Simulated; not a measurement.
# P2, PBE: a self-consistent calculation at fixed positions

Program: an electronic-structure code (development build), plane waves with its own PAW datasets. The system is an isolated atom, molecule or cluster in a periodic box.

## Input

Lengths are in Å, energies in eV and positions fractional. Keys for the starting density, mixing and convergence are left out.

```yaml
crystal:
  lattice:
    - [10.793732, 0.0, 0.0]
    - [0.0, 11.841276, 0.0]
    - [0.0, 0.0, 12.347434]
  atoms:
    - { symbol: P, position: [0.487561244, 0.530578358, 0.57758282], spin: 2.0 }
    - { symbol: P, position: [0.512438756, 0.469421642, 0.42241718] }
kpoints:
  mp_grid: { grid: [1, 1, 1], shift: [0.0, 0.0, 0.0] }
magnetization:
  spin_polarized: true
scf:
  occupations: { method: gaussian, width: 0.0754 }
hamiltonian:
  pseudopotentials: { kind: paw }
  xc: pbe
basis:
  ecutwfc: 420
```

## Result

- Free energy: -1509.2995 eV per cell, -754.6497 eV per atom (its zero depends on the PAW datasets)
- Energy extrapolated to zero smearing: -1509.2995 eV per cell
- Valence electrons: 10
- k-points at the start of the run: 1
- Spin: collinear, with every site's spin moment under 0.01 μB

Electrons near each atom are the smooth valence density's integral over a sphere (radii in Å: P 1.39). The spheres may overlap, only waves up to 11 Å⁻¹ are summed, and the values aren't ionic charges.

| Atom | Electrons |
|---|---|
| P 1 | 4.23 |
| P 2 | 4.23 |

Long-wave Fourier components of the smooth valence density, as its integral over the cell times exp(-iG·r), in electrons:

| h k l | d, Å | Re | Im |
|---|---|---|---|
| 0 0 1 | 12.347 | -8.31 | 0.00 |
| 0 1 0 | 11.841 | -9.15 | 0.00 |
| 1 0 0 | 10.794 | -9.15 | 0.00 |
| 0 1 1 | 8.546 | 6.85 | 0.00 |
| 0 1 -1 | 8.546 | 8.36 | 0.00 |
| 1 0 1 | 8.127 | 7.91 | 0.00 |
| 1 0 -1 | 8.127 | 7.31 | 0.00 |
| 1 1 0 | 7.977 | 8.50 | 0.00 |
| 1 -1 0 | 7.977 | 8.25 | 0.00 |
| 1 1 1 | 6.700 | -6.65 | 0.00 |
| 1 1 -1 | 6.700 | -7.48 | 0.00 |
| 1 -1 1 | 6.700 | -7.84 | 0.00 |
| 1 -1 -1 | 6.700 | -5.89 | 0.00 |
| 0 0 2 | 6.174 | 4.45 | 0.00 |

This state isn't known to be the ground state.
